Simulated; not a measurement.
# Sr2CuO2Cl2, r2SCAN: a self-consistent calculation at fixed positions

Program: an electronic-structure code (development build), plane waves with its own PAW datasets. The cell matches entry 2002194 of the Crystallography Open Database, at 1.043 times its volume per atom.

## Input

Lengths are in Å, energies in eV and positions fractional. Keys for the starting density, mixing and convergence are left out.

```yaml
crystal:
  lattice:
    - [-2.01579944, 2.01579944, 7.92019008]
    - [2.01579944, -2.01579944, 7.92019008]
    - [2.01579944, 2.01579944, -7.92019008]
  atoms:
    - { symbol: Sr, position: [0.3922, 0.3922, 0.0] }
    - { symbol: Sr, position: [0.6078, 0.6078, 0.0] }
    - { symbol: Cu, position: [0.0, 0.0, 0.0] }
    - { symbol: O, position: [0.5, 0.0, 0.5] }
    - { symbol: O, position: [0.0, 0.5, 0.5] }
    - { symbol: Cl, position: [0.1832, 0.1832, 0.0] }
    - { symbol: Cl, position: [0.8168, 0.8168, 0.0] }
kpoints:
  mp_grid: { grid: [5, 5, 6], shift: [0.0, 0.0, 0.0] }
magnetization:
  spin_polarized: false
scf:
  occupations: { method: tetrahedron }
  lower_state_search: "off"
hamiltonian:
  pseudopotentials: { kind: paw }
  xc: r2scan
basis:
  ecutwfc: 500
```

## Result

- Free energy: -17057.0063 eV per cell, -2436.7152 eV per atom (its zero depends on the PAW datasets)
- Valence electrons: 65
- k-points at the start of the run: 48
- Spin: not polarised

Electrons near each atom are the smooth valence density's integral over a sphere (radii in Å: Sr 1.40, Cu 1.40, O 0.95, Cl 1.28). The spheres may overlap, only waves up to 11 Å⁻¹ are summed, and the values aren't ionic charges.

| Atom | Electrons |
|---|---|
| Sr 1 | 8.01 |
| Sr 2 | 8.01 |
| Cu 3 | 18.75 |
| O 4 | 5.67 |
| O 5 | 5.67 |
| Cl 6 | 6.26 |
| Cl 7 | 6.26 |

Long-wave Fourier components of the smooth valence density, as its integral over the cell times exp(-iG·r), in electrons:

| h k l | d, Å | Re | Im |
|---|---|---|---|
| 1 1 -1 | 7.920 | 25.0 | 0.00 |
| 2 2 -2 | 3.960 | 14.4 | 0.00 |
| 0 1 0 | 3.907 | 10.4 | 0.00 |
| 0 1 -1 | 3.907 | 10.4 | 0.00 |
| 1 0 0 | 3.907 | 10.4 | 0.00 |
| 1 0 -1 | 3.907 | 10.4 | 0.00 |
| 1 2 -2 | 3.204 | 11.9 | 0.00 |
| 1 2 -1 | 3.204 | 11.9 | 0.00 |
| 2 1 -2 | 3.204 | 11.9 | 0.00 |
| 2 1 -1 | 3.204 | 11.9 | 0.00 |
| 0 0 1 | 2.851 | 20.7 | 0.00 |
| 1 -1 0 | 2.851 | 20.7 | 0.00 |
| 0 2 -1 | 2.682 | 3.15 | 0.00 |
| 1 1 0 | 2.682 | 3.15 | 0.00 |

This state isn't known to be the ground state.
